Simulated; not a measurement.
# MgBrNi2, PBE: a self-consistent calculation at fixed positions

Program: an electronic-structure code (development build), plane waves with its own PAW datasets. The cell is a known structure type with other elements put in, then strained and with its atoms displaced. It was generated, and needn't be a real material.

## Input

Lengths are in Å, energies in eV and positions fractional. Keys for the starting density, mixing and convergence are left out.

```yaml
crystal:
  lattice:
    - [-0.06361, 3.074354, 3.022843]
    - [3.024243, -0.088535, 3.047767]
    - [2.91649, 2.991526, 0.019218]
  atoms:
    - { symbol: Mg, position: [0.457983, 0.55113, 0.478907] }
    - { symbol: Br, position: [0.970544, 0.992116, 0.946439] }
    - { symbol: Ni, position: [0.247028, 0.340873, 0.210158] }
    - { symbol: Ni, position: [0.785057, 0.703593, 0.793786] }
kpoints:
  mp_grid: { grid: [5, 5, 5], shift: [0.0, 0.0, 0.0] }
magnetization:
  spin_polarized: false
scf:
  occupations: { method: fermi_dirac }
  lower_state_search: "off"
hamiltonian:
  pseudopotentials: { kind: paw }
  xc: pbe
basis:
  ecutwfc: 420
```

## Result

- Free energy: -16384.3955 eV per cell, -4096.0989 eV per atom (its zero depends on the PAW datasets)
- Energy extrapolated to zero smearing: -16384.3605 eV per cell
- Valence electrons: 53
- k-points at the start of the run: 63
- Spin: not polarised

Electrons near each atom are the smooth valence density's integral over a sphere (radii in Å: Mg 1.40, Br 1.40, Ni 1.38). The spheres may overlap, only waves up to 11 Å⁻¹ are summed, and the values aren't ionic charges.

| Atom | Electrons |
|---|---|
| Mg 1 | 9.39 |
| Br 2 | 6.40 |
| Ni 3 | 17.75 |
| Ni 4 | 17.90 |

Long-wave Fourier components of the smooth valence density, as its integral over the cell times exp(-iG·r), in electrons:

| h k l | d, Å | Re | Im |
|---|---|---|---|
| 0 1 0 | 3.588 | -15.9 | 4.34 |
| 1 0 0 | 3.549 | -0.38 | -1.71 |
| 1 1 1 | 3.452 | -3.25 | 0.88 |
| 0 0 1 | 3.422 | 3.32 | 0.03 |
| 1 0 1 | 3.074 | -16.3 | 7.16 |
| 1 1 0 | 3.026 | -15.5 | 6.51 |
| 0 1 1 | 2.998 | -17.1 | 3.83 |
| 1 -1 0 | 2.209 | 25.7 | 4.30 |
| 0 1 -1 | 2.158 | 23.5 | -5.14 |
| 2 1 1 | 2.155 | 27.3 | -5.04 |
| 1 2 1 | 2.145 | 24.9 | -8.43 |
| 1 0 -1 | 2.114 | 28.5 | -1.29 |
| 1 1 2 | 2.088 | 26.8 | -3.69 |
| 1 -1 1 | 1.879 | 10.9 | -3.01 |

This state isn't known to be the ground state.
